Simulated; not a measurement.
# CaH3, r2SCAN: a self-consistent calculation at fixed positions

Program: an electronic-structure code (development build), plane waves with its own PAW datasets. The system is an isolated atom, molecule or cluster in a periodic box.

## Input

Lengths are in Å, energies in eV and positions fractional. Keys for the starting density, mixing and convergence are left out.

```yaml
crystal:
  lattice:
    - [11.081018, 0.0, 0.0]
    - [0.0, 11.561113, 0.0]
    - [0.0, 0.0, 9.447167]
  atoms:
    - { symbol: Ca, position: [0.456880343, 0.510855792, 0.442377769] }
    - { symbol: H, position: [0.377150998, 0.638510843, 0.557622231] }
    - { symbol: H, position: [0.378747915, 0.361489157, 0.490361641] }
    - { symbol: H, position: [0.622849002, 0.490602366, 0.52286479] }
kpoints:
  mp_grid: { grid: [1, 1, 1], shift: [0.0, 0.0, 0.0] }
magnetization:
  spin_polarized: true
scf:
  occupations: { method: fermi_dirac }
hamiltonian:
  pseudopotentials: { kind: paw }
  xc: r2scan
basis:
  ecutwfc: 500
```

## Result

- Free energy: -1865.6771 eV per cell, -466.4193 eV per atom (its zero depends on the PAW datasets)
- Energy extrapolated to zero smearing: -1865.6077 eV per cell
- Valence electrons: 13
- k-points at the start of the run: 1
- Spin: collinear
- Total spin moment of the cell: about -1.0 μB

Electrons near each atom are the smooth valence density's integral over a sphere (radii in Å: Ca 1.40, H 0.66). The spheres may overlap, only waves up to 11 Å⁻¹ are summed, and the values aren't ionic charges. The spin moments are the program's own, from other spheres that don't overlap.

| Atom | Electrons | Spin moment, μB |
|---|---|---|
| Ca 1 | 8.47 | -0.04 |
| H 2 | 0.59 | -0.24 |
| H 3 | 0.60 | -0.23 |
| H 4 | 0.59 | -0.24 |

Long-wave Fourier components of the smooth valence density, as its integral over the cell times exp(-iG·r), in electrons:

| h k l | d, Å | Re | Im |
|---|---|---|---|
| 0 1 0 | 11.561 | -11.5 | 0.49 |
| 1 0 0 | 11.081 | -11.0 | -3.19 |
| 0 0 1 | 9.447 | -11.7 | -2.39 |
| 1 1 0 | 8.000 | 10.2 | 1.98 |
| 1 -1 0 | 8.000 | 9.77 | 2.92 |
| 0 1 1 | 7.315 | 10.2 | 2.03 |
| 0 1 -1 | 7.315 | 10.6 | -2.82 |
| 1 0 1 | 7.189 | 9.30 | 5.19 |
| 1 0 -1 | 7.189 | 10.6 | 0.49 |
| 1 1 1 | 6.105 | -8.34 | -3.93 |
| 1 1 -1 | 6.105 | -9.90 | 0.34 |
| 1 -1 1 | 6.105 | -8.24 | -5.14 |
| 1 -1 -1 | 6.105 | -9.41 | 0.00 |
| 0 2 0 | 5.781 | 8.39 | -0.89 |

This state isn't known to be the ground state.
